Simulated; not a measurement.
# Ag2Se4Al2, PBE: a self-consistent calculation at fixed positions

Program: an electronic-structure code (development build), plane waves with its own PAW datasets. The cell is strained, with displaced atoms. It was generated, and needn't be a real material.

## Input

Lengths are in Å, energies in eV and positions fractional. Keys for the starting density, mixing and convergence are left out.

```yaml
crystal:
  lattice:
    - [0.103074, 5.829528, 0.144876]
    - [5.770421, 0.103074, -0.10541]
    - [3.031875, 2.835557, -5.549263]
  atoms:
    - { symbol: Ag, position: [0.992193, 0.980463, 0.037953] }
    - { symbol: Ag, position: [0.705399, 0.242397, 0.50301] }
    - { symbol: Se, position: [0.365833, 0.422287, 0.753106] }
    - { symbol: Se, position: [0.600389, 0.143029, 0.259286] }
    - { symbol: Se, position: [0.926621, 0.810299, 0.735125] }
    - { symbol: Se, position: [0.109682, 0.594692, 0.242734] }
    - { symbol: Al, position: [0.475274, 0.533346, 0.998272] }
    - { symbol: Al, position: [0.282825, 0.748565, 0.512864] }
kpoints:
  mp_grid: { grid: [4, 4, 3], shift: [0.0, 0.5, 0.0] }
magnetization:
  spin_polarized: false
scf:
  occupations: { method: fermi_dirac }
  lower_state_search: "off"
hamiltonian:
  pseudopotentials: { kind: paw }
  xc: pbe
basis:
  ecutwfc: 420
```

## Result

- Free energy: -38134.4676 eV per cell, -4766.8084 eV per atom (its zero depends on the PAW datasets)
- Energy extrapolated to zero smearing: -38134.4675 eV per cell
- Valence electrons: 108
- k-points at the start of the run: 24
- Spin: not polarised

Electrons near each atom are the smooth valence density's integral over a sphere (radii in Å: Ag 1.40, Se 1.40, Al 1.40). The spheres may overlap, only waves up to 11 Å⁻¹ are summed, and the values aren't ionic charges.

| Atom | Electrons |
|---|---|
| Ag 1 | 18.18 |
| Ag 2 | 18.21 |
| Se 3 | 15.39 |
| Se 4 | 15.34 |
| Se 5 | 15.20 |
| Se 6 | 15.33 |
| Al 7 | 2.25 |
| Al 8 | 2.72 |

Long-wave Fourier components of the smooth valence density, as the integral over the cell of the density times exp(-iG·r), in electrons:

| h k l | d, Å | Re | Im |
|---|---|---|---|
| 0 0 1 | 5.561 | -1.72 | -3.45 |
| 1 0 0 | 5.266 | 12.7 | 9.82 |
| 0 1 1 | 5.197 | 2.86 | 8.49 |
| 1 0 1 | 5.056 | 22.4 | -15.5 |
| 0 1 0 | 5.043 | 5.42 | -9.01 |
| 1 1 1 | 4.174 | 0.63 | -0.26 |
| 1 -1 0 | 4.023 | -3.20 | -10.2 |
| 1 -1 -1 | 3.356 | 25.6 | -35.6 |
| 1 1 0 | 3.352 | 25.7 | 52.5 |
| 1 1 2 | 3.324 | 30.4 | -45.2 |
| 1 0 -1 | 3.199 | 13.0 | -12.8 |
| 0 1 2 | 3.172 | 24.1 | -19.1 |
| 1 -1 1 | 3.171 | 27.5 | 40.8 |
| 0 1 -1 | 3.067 | 16.9 | 20.2 |

This state isn't known to be the ground state.
